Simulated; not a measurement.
# H4Er2, PBE: a self-consistent calculation at fixed positions

Program: an electronic-structure code (development build), plane waves with its own PAW datasets. The cell is a known structure type with other elements put in, then strained and with its atoms displaced. It was generated, and needn't be a real material.

## Input

Lengths are in Å, energies in eV and positions fractional. Keys for the starting density, mixing and convergence are left out.

```yaml
crystal:
  lattice:
    - [4.876714, -0.035978, -0.023947]
    - [-0.035978, 5.041331, -0.077646]
    - [-0.016014, -0.051924, 3.404826]
  atoms:
    - { symbol: H, position: [0.263976, 0.299149, 0.993172] }
    - { symbol: H, position: [0.195284, 0.820499, 0.530061] }
    - { symbol: H, position: [0.700513, 0.681529, 0.019413] }
    - { symbol: H, position: [0.783392, 0.185112, 0.544481] }
    - { symbol: Er, position: [0.959107, 0.003746, 0.988613] }
    - { symbol: Er, position: [0.454095, 0.483635, 0.556912] }
kpoints:
  mp_grid: { grid: [4, 4, 5], shift: [0.5, 0.0, 0.5] }
magnetization:
  spin_polarized: false
scf:
  occupations: { method: fermi_dirac }
  lower_state_search: "off"
hamiltonian:
  pseudopotentials: { kind: paw }
  xc: pbe
basis:
  ecutwfc: 420
```

## Result

- Free energy: -24237.7032 eV per cell, -4039.6172 eV per atom (its zero depends on the PAW datasets)
- Energy extrapolated to zero smearing: -24237.1366 eV per cell
- Valence electrons: 48
- k-points at the start of the run: 40
- Spin: not polarised

Electrons near each atom are the smooth valence density's integral over a sphere (radii in Å: H 0.66, Er 1.40). The spheres may overlap, only waves up to 11 Å⁻¹ are summed, and the values aren't ionic charges.

| Atom | Electrons |
|---|---|
| H 1 | 0.72 |
| H 2 | 0.68 |
| H 3 | 0.69 |
| H 4 | 0.71 |
| Er 5 | 20.09 |
| Er 6 | 20.04 |

Long-wave Fourier components of the smooth valence density, as its integral over the cell times exp(-iG·r), in electrons:

| h k l | d, Å | Re | Im |
|---|---|---|---|
| 0 1 0 | 5.039 | 0.20 | -2.38 |
| 1 0 0 | 4.876 | 0.31 | -0.56 |
| 1 -1 0 | 3.530 | 31.5 | 7.34 |
| 1 1 0 | 3.479 | 30.4 | 9.54 |
| 0 0 1 | 3.404 | 0.99 | 6.95 |
| 0 1 -1 | 2.862 | 25.4 | 4.72 |
| 1 0 -1 | 2.804 | 24.1 | 10.8 |
| 0 1 1 | 2.781 | 26.3 | -2.70 |
| 1 0 1 | 2.778 | 26.3 | 3.56 |
| 0 2 0 | 2.520 | 23.6 | 1.94 |
| 1 -1 1 | 2.468 | 1.79 | 6.41 |
| 1 1 -1 | 2.468 | 0.80 | -7.22 |
| 2 0 0 | 2.438 | 19.2 | 12.6 |
| 1 -1 -1 | 2.433 | 3.93 | -3.41 |

This state isn't known to be the ground state.
